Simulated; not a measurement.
# S6Sn2Cu4, a composed functional: a self-consistent calculation at fixed positions

Program: an electronic-structure code (development build), plane waves with its own PAW datasets. The cell is a known structure type with other elements put in, at an estimated volume. It was generated, and needn't be a real material.

## Input

Lengths are in Å, energies in eV and positions fractional. Keys for the starting density, mixing and convergence are left out.

```yaml
crystal:
  lattice:
    - [3.359371, 5.80997, 0.0]
    - [3.359371, -5.80997, 0.0]
    - [2.201581, 0.0, -6.325646]
  atoms:
    - { symbol: S, position: [0.762, 0.244, 0.014] }
    - { symbol: S, position: [0.244, 0.762, 0.514] }
    - { symbol: Sn, position: [0.454, 0.272, 0.893] }
    - { symbol: Sn, position: [0.272, 0.454, 0.393] }
    - { symbol: S, position: [0.052, 0.896, 0.015] }
    - { symbol: S, position: [0.896, 0.052, 0.515] }
    - { symbol: Cu, position: [0.788, 0.952, 0.884] }
    - { symbol: Cu, position: [0.952, 0.788, 0.384] }
    - { symbol: Cu, position: [0.628, 0.114, 0.384] }
    - { symbol: Cu, position: [0.114, 0.628, 0.884] }
    - { symbol: S, position: [0.409, 0.591, 0.0] }
    - { symbol: S, position: [0.591, 0.409, 0.5] }
kpoints:
  mp_grid: { grid: [3, 3, 3], shift: [0.0, 0.0, 0.0] }
magnetization:
  spin_polarized: false
scf:
  occupations: { method: tetrahedron }
  lower_state_search: "off"
hamiltonian:
  pseudopotentials: { kind: paw }
  xc: { exchange: { rpw86: 0.35, slater: 0.65 }, correlation: pbe }
basis:
  ecutwfc: 420
```

## Result

- Free energy: -43351.6090 eV per cell, -3612.6341 eV per atom (its zero depends on the PAW datasets)
- Valence electrons: 140
- k-points at the start of the run: 10
- Spin: not polarised

Electrons near each atom are the smooth valence density's integral over a sphere (radii in Å: S 1.32, Sn 1.40, Cu 1.40). The spheres may overlap, only waves up to 11 Å⁻¹ are summed, and the values aren't ionic charges.

| Atom | Electrons |
|---|---|
| S 1 | 5.36 |
| S 2 | 5.36 |
| Sn 3 | 12.33 |
| Sn 4 | 12.33 |
| S 5 | 5.38 |
| S 6 | 5.38 |
| Cu 7 | 18.73 |
| Cu 8 | 18.73 |
| Cu 9 | 18.69 |
| Cu 10 | 18.69 |
| S 11 | 5.34 |
| S 12 | 5.34 |

Long-wave Fourier components of the smooth valence density, as its integral over the cell times exp(-iG·r), in electrons:

| h k l | d, Å | Re | Im |
|---|---|---|---|
| 1 -1 0 | 5.810 | -7.51 | 0.00 |
| 0 1 0 | 5.569 | 10.1 | 9.89 |
| 1 0 0 | 5.569 | 10.1 | 9.89 |
| 0 1 1 | 4.947 | -6.59 | 0.29 |
| 1 0 1 | 4.947 | 6.59 | -0.29 |
| 1 -1 1 | 4.279 | -5.81 | 5.80 |
| 1 -1 -1 | 4.279 | 5.81 | 5.80 |
| 0 1 -1 | 3.686 | 0.34 | 5.93 |
| 1 0 -1 | 3.686 | -0.34 | -5.93 |
| 1 -2 0 | 3.306 | -0.13 | 0.34 |
| 2 -1 0 | 3.306 | -0.13 | -0.34 |
| 1 1 0 | 3.173 | 10.8 | 77.8 |
| 0 1 2 | 3.171 | -8.71 | 9.16 |
| 1 0 2 | 3.171 | -8.71 | 9.16 |

This state isn't known to be the ground state.
